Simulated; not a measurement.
# BeAuGe, PBEsol: a self-consistent calculation at fixed positions

Program: an electronic-structure code (development build), plane waves with its own PAW datasets. The cell is a known structure type with other elements put in, then strained and with its atoms displaced. It was generated, and needn't be a real material.

## Input

Lengths are in Å, energies in eV and positions fractional. Keys for the starting density, mixing and convergence are left out.

```yaml
crystal:
  lattice:
    - [-0.032311, 2.844269, 2.731965]
    - [2.74533, 0.025104, 2.67455]
    - [2.788388, 2.829913, -0.017955]
  atoms:
    - { symbol: Be, position: [0.493796, 0.49772, 0.495382] }
    - { symbol: Au, position: [0.238936, 0.254351, 0.24225] }
    - { symbol: Ge, position: [0.008731, 0.984939, 0.010565] }
kpoints:
  mp_grid: { grid: [6, 6, 6], shift: [0.0, 0.5, 0.5] }
magnetization:
  spin_polarized: false
scf:
  occupations: { method: fermi_dirac, width: 0.0547 }
  lower_state_search: "off"
hamiltonian:
  pseudopotentials: { kind: paw }
  xc: pbesol
basis:
  ecutwfc: 420
```

## Result

- Free energy: -17350.3749 eV per cell, -5783.4583 eV per atom (its zero depends on the PAW datasets)
- Energy extrapolated to zero smearing: -17350.3705 eV per cell
- Valence electrons: 35
- k-points at the start of the run: 108
- Spin: not polarised

Electrons near each atom are the smooth valence density's integral over a sphere (radii in Å: Be 1.31, Au 1.40, Ge 1.40). The spheres may overlap, only waves up to 11 Å⁻¹ are summed, and the values aren't ionic charges.

| Atom | Electrons |
|---|---|
| Be 1 | 2.04 |
| Au 2 | 18.49 |
| Ge 3 | 13.54 |

Long-wave Fourier components of the smooth valence density, as its integral over the cell times exp(-iG·r), in electrons:

| h k l | d, Å | Re | Im |
|---|---|---|---|
| 1 0 0 | 3.242 | 10.3 | -13.0 |
| 0 0 1 | 3.219 | 9.98 | -13.0 |
| 1 1 1 | 3.190 | 8.24 | 11.9 |
| 0 1 0 | 3.152 | 8.93 | -11.2 |
| 1 0 1 | 2.824 | -1.25 | -2.40 |
| 0 1 1 | 2.782 | -1.20 | 0.05 |
| 1 1 0 | 2.711 | -1.09 | -0.06 |
| 1 1 2 | 1.986 | 14.0 | 0.29 |
| 1 -1 0 | 1.978 | 13.9 | -0.41 |
| 2 1 1 | 1.970 | 13.9 | 0.50 |
| 1 0 -1 | 1.969 | 14.0 | 0.23 |
| 0 1 -1 | 1.942 | 13.6 | 0.63 |
| 1 2 1 | 1.916 | 13.4 | 0.88 |
| 2 0 1 | 1.704 | 5.34 | 3.83 |

This state isn't known to be the ground state.
